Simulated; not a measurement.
# Tb2Ru2As2O2, PBE: a self-consistent calculation at fixed positions

Program: an electronic-structure code (development build), plane waves with its own PAW datasets. The cell is a slab in vacuum. It was generated, and needn't be a real material.

## Input

Lengths are in Å, energies in eV and positions fractional. Keys for the starting density, mixing and convergence are left out.

```yaml
crystal:
  lattice:
    - [3.98338, 0.0, 0.0]
    - [-0.156342, 4.283532, 0.0]
    - [0.0, 0.0, 19.407218]
  atoms:
    - { symbol: Tb, position: [0.198354, 0.243631, 0.077086] }
    - { symbol: Tb, position: [0.69311, 0.77165, 0.370264] }
    - { symbol: Ru, position: [0.728809, 0.24983, 0.229225] }
    - { symbol: Ru, position: [0.210344, 0.730172, 0.223404] }
    - { symbol: As, position: [0.230733, 0.286813, 0.294449] }
    - { symbol: As, position: [0.701415, 0.744018, 0.152704] }
    - { symbol: O, position: [0.739361, 0.325212, 0.018546] }
    - { symbol: O, position: [0.182977, 0.734739, 0.031405] }
kpoints:
  mp_grid: { grid: [5, 4, 1], shift: [0.0, 0.5, 0.0] }
magnetization:
  spin_polarized: false
scf:
  occupations: { method: fermi_dirac }
  lower_state_search: "off"
hamiltonian:
  pseudopotentials: { kind: paw }
  xc: pbe
basis:
  ecutwfc: 420
```

## Result

- Free energy: -42482.4623 eV per cell, -5310.3078 eV per atom (its zero depends on the PAW datasets)
- Energy extrapolated to zero smearing: -42481.6102 eV per cell
- Valence electrons: 112
- k-points at the start of the run: 10
- Spin: not polarised

Electrons near each atom are the smooth valence density's integral over a sphere (radii in Å: Tb 1.40, Ru 1.40, As 1.40, O 0.95). The spheres may overlap, only waves up to 11 Å⁻¹ are summed, and the values aren't ionic charges.

| Atom | Electrons |
|---|---|
| Tb 1 | 16.86 |
| Tb 2 | 16.78 |
| Ru 3 | 15.29 |
| Ru 4 | 15.31 |
| As 5 | 14.53 |
| As 6 | 14.24 |
| O 7 | 5.39 |
| O 8 | 5.38 |

Long-wave Fourier components of the smooth valence density, as the integral over the cell of the density times exp(-iG·r), in electrons:

| h k l | d, Å | Re | Im |
|---|---|---|---|
| 0 0 1 | 19.407 | 24.8 | -81.7 |
| 0 0 2 | 9.704 | -25.9 | -15.1 |
| 0 0 3 | 6.469 | 9.71 | -0.80 |
| 0 0 4 | 4.852 | 5.51 | -11.0 |
| 0 1 0 | 4.284 | -5.15 | 0.63 |
| 0 1 1 | 4.183 | -0.88 | -7.91 |
| 0 1 -1 | 4.183 | -5.93 | -14.3 |
| 1 0 0 | 3.981 | 0.57 | 0.03 |
| 0 1 2 | 3.919 | -5.06 | -0.76 |
| 0 1 -2 | 3.919 | 7.61 | -3.95 |
| 1 0 1 | 3.900 | 7.96 | -9.24 |
| 1 0 -1 | 3.900 | 5.49 | -11.8 |
| 0 0 5 | 3.881 | 10.1 | -12.4 |
| 1 0 2 | 3.683 | -5.00 | -7.39 |

This state isn't known to be the ground state. Spin polarisation was switched off, and a magnetic state may lie much lower.
